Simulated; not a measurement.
# Ba2N4Cl2Sb2, r2SCAN: a self-consistent calculation at fixed positions

Program: an electronic-structure code (development build), plane waves with its own PAW datasets. The cell is a known structure type with other elements put in, at an estimated volume. It was generated, and needn't be a real material.

## Input

Lengths are in Å, energies in eV and positions fractional. Keys for the starting density, mixing and convergence are left out.

```yaml
crystal:
  lattice:
    - [5.930385, 0.0, 0.0]
    - [2.965193, -6.485503, 0.0]
    - [0.0, 0.0, -5.590724]
  atoms:
    - { symbol: Ba, position: [0.8711, 0.2578, 0.75] }
    - { symbol: Ba, position: [0.1289, 0.7422, 0.25] }
    - { symbol: "N", position: [0.2839, 0.0, 0.0] }
    - { symbol: "N", position: [0.7161, 0.0, 0.5] }
    - { symbol: "N", position: [0.7161, 0.0, 0.0] }
    - { symbol: "N", position: [0.2839, 0.0, 0.5] }
    - { symbol: Cl, position: [0.2468, 0.5064, 0.75] }
    - { symbol: Cl, position: [0.7532, 0.4936, 0.25] }
    - { symbol: Sb, position: [0.5694, 0.8612, 0.75] }
    - { symbol: Sb, position: [0.4306, 0.1388, 0.25] }
kpoints:
  mp_grid: { grid: [4, 3, 3], shift: [0.5, 0.0, 0.0] }
magnetization:
  spin_polarized: false
scf:
  occupations: { method: fermi_dirac }
  lower_state_search: "off"
hamiltonian:
  pseudopotentials: { kind: paw }
  xc: r2scan
basis:
  ecutwfc: 500
```

## Result

- Free energy: -28637.9623 eV per cell, -2863.7962 eV per atom (its zero depends on the PAW datasets)
- Energy extrapolated to zero smearing: -28637.8609 eV per cell
- Valence electrons: 84
- k-points at the start of the run: 12
- Spin: not polarised

Electrons near each atom are the smooth valence density's integral over a sphere (radii in Å: Ba 1.40, N 1.02, Cl 1.28, Sb 1.40). The spheres may overlap, only waves up to 11 Å⁻¹ are summed, and the values aren't ionic charges.

| Atom | Electrons |
|---|---|
| Ba 1 | 7.37 |
| Ba 2 | 7.37 |
| N 3 | 4.77 |
| N 4 | 4.77 |
| N 5 | 4.77 |
| N 6 | 4.77 |
| Cl 7 | 6.23 |
| Cl 8 | 6.23 |
| Sb 9 | 13.35 |
| Sb 10 | 13.35 |

Long-wave Fourier components of the smooth valence density, as its integral over the cell times exp(-iG·r), in electrons:

| h k l | d, Å | Re | Im |
|---|---|---|---|
| 0 1 0 | 6.486 | 22.5 | 0.00 |
| 1 0 0 | 5.393 | -16.3 | 0.00 |
| 1 1 0 | 5.393 | -16.3 | 0.00 |
| 0 1 1 | 4.234 | -6.08 | 0.00 |
| 0 1 -1 | 4.234 | 6.08 | 0.00 |
| 1 0 1 | 3.882 | -6.66 | 0.00 |
| 1 0 -1 | 3.882 | 6.66 | 0.00 |
| 1 1 1 | 3.882 | 6.66 | 0.00 |
| 1 1 -1 | 3.882 | -6.66 | 0.00 |
| 1 2 0 | 3.494 | -15.4 | 0.00 |
| 1 -1 0 | 3.494 | -15.4 | 0.00 |
| 0 2 0 | 3.243 | 11.3 | 0.00 |
| 2 1 0 | 2.965 | 18.7 | 0.00 |
| 1 2 1 | 2.963 | 28.2 | 0.00 |

This state isn't known to be the ground state.
